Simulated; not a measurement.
# Te4S8, BLYP: a self-consistent calculation at fixed positions

Program: an electronic-structure code (development build), plane waves with its own PAW datasets. The cell is a known structure type with other elements put in, at an estimated volume. It was generated, and needn't be a real material.

## Input

Lengths are in Å, energies in eV and positions fractional. Keys for the starting density, mixing and convergence are left out.

```yaml
crystal:
  lattice:
    - [5.599346, 0.0, 0.0]
    - [0.0, 5.599346, 0.0]
    - [0.0, 0.0, 8.903381]
  atoms:
    - { symbol: Te, position: [0.02, 0.02, 0.0] }
    - { symbol: Te, position: [0.48, 0.52, 0.25] }
    - { symbol: Te, position: [0.98, 0.98, 0.5] }
    - { symbol: Te, position: [0.52, 0.48, 0.75] }
    - { symbol: S, position: [0.142, 0.268, 0.182] }
    - { symbol: S, position: [0.232, 0.642, 0.432] }
    - { symbol: S, position: [0.858, 0.732, 0.682] }
    - { symbol: S, position: [0.768, 0.358, 0.932] }
    - { symbol: S, position: [0.642, 0.232, 0.568] }
    - { symbol: S, position: [0.732, 0.858, 0.318] }
    - { symbol: S, position: [0.358, 0.768, 0.068] }
    - { symbol: S, position: [0.268, 0.142, 0.818] }
kpoints:
  mp_grid: { grid: [3, 3, 2], shift: [0.0, 0.0, 0.5] }
magnetization:
  spin_polarized: false
scf:
  occupations: { method: fermi_dirac }
  lower_state_search: "off"
hamiltonian:
  pseudopotentials: { kind: paw }
  xc: blyp
basis:
  ecutwfc: 420
```

## Result

- Free energy: -35232.0717 eV per cell, -2936.0060 eV per atom (its zero depends on the PAW datasets)
- Energy extrapolated to zero smearing: -35232.0598 eV per cell
- Valence electrons: 112
- k-points at the start of the run: 3
- Spin: not polarised

Electrons near each atom are the smooth valence density's integral over a sphere (radii in Å: Te 1.40, S 1.32). The spheres may overlap, only waves up to 11 Å⁻¹ are summed, and the values aren't ionic charges.

| Atom | Electrons |
|---|---|
| Te 1 | 14.37 |
| Te 2 | 14.37 |
| Te 3 | 14.37 |
| Te 4 | 14.37 |
| S 5 | 5.55 |
| S 6 | 5.55 |
| S 7 | 5.55 |
| S 8 | 5.55 |
| S 9 | 5.55 |
| S 10 | 5.55 |
| S 11 | 5.55 |
| S 12 | 5.55 |

Long-wave Fourier components of the smooth valence density, as its integral over the cell times exp(-iG·r), in electrons:

| h k l | d, Å | Re | Im |
|---|---|---|---|
| 0 1 1 | 4.740 | 7.74 | -7.74 |
| 0 1 -1 | 4.740 | -7.74 | -7.74 |
| 1 0 1 | 4.740 | -7.74 | -7.74 |
| 1 0 -1 | 4.740 | 7.74 | -7.74 |
| 1 1 0 | 3.959 | 42.0 | 0.00 |
| 1 -1 0 | 3.959 | 42.0 | 0.00 |
| 1 1 1 | 3.618 | 0.00 | -17.1 |
| 1 1 -1 | 3.618 | 0.00 | -17.1 |
| 1 -1 1 | 3.618 | 17.1 | 0.00 |
| 1 -1 -1 | 3.618 | -17.1 | 0.00 |
| 0 1 2 | 3.485 | 36.6 | 0.00 |
| 0 1 -2 | 3.485 | 36.6 | 0.00 |
| 1 0 2 | 3.485 | 36.6 | 0.00 |
| 1 0 -2 | 3.485 | 36.6 | 0.00 |

This state isn't known to be the ground state.
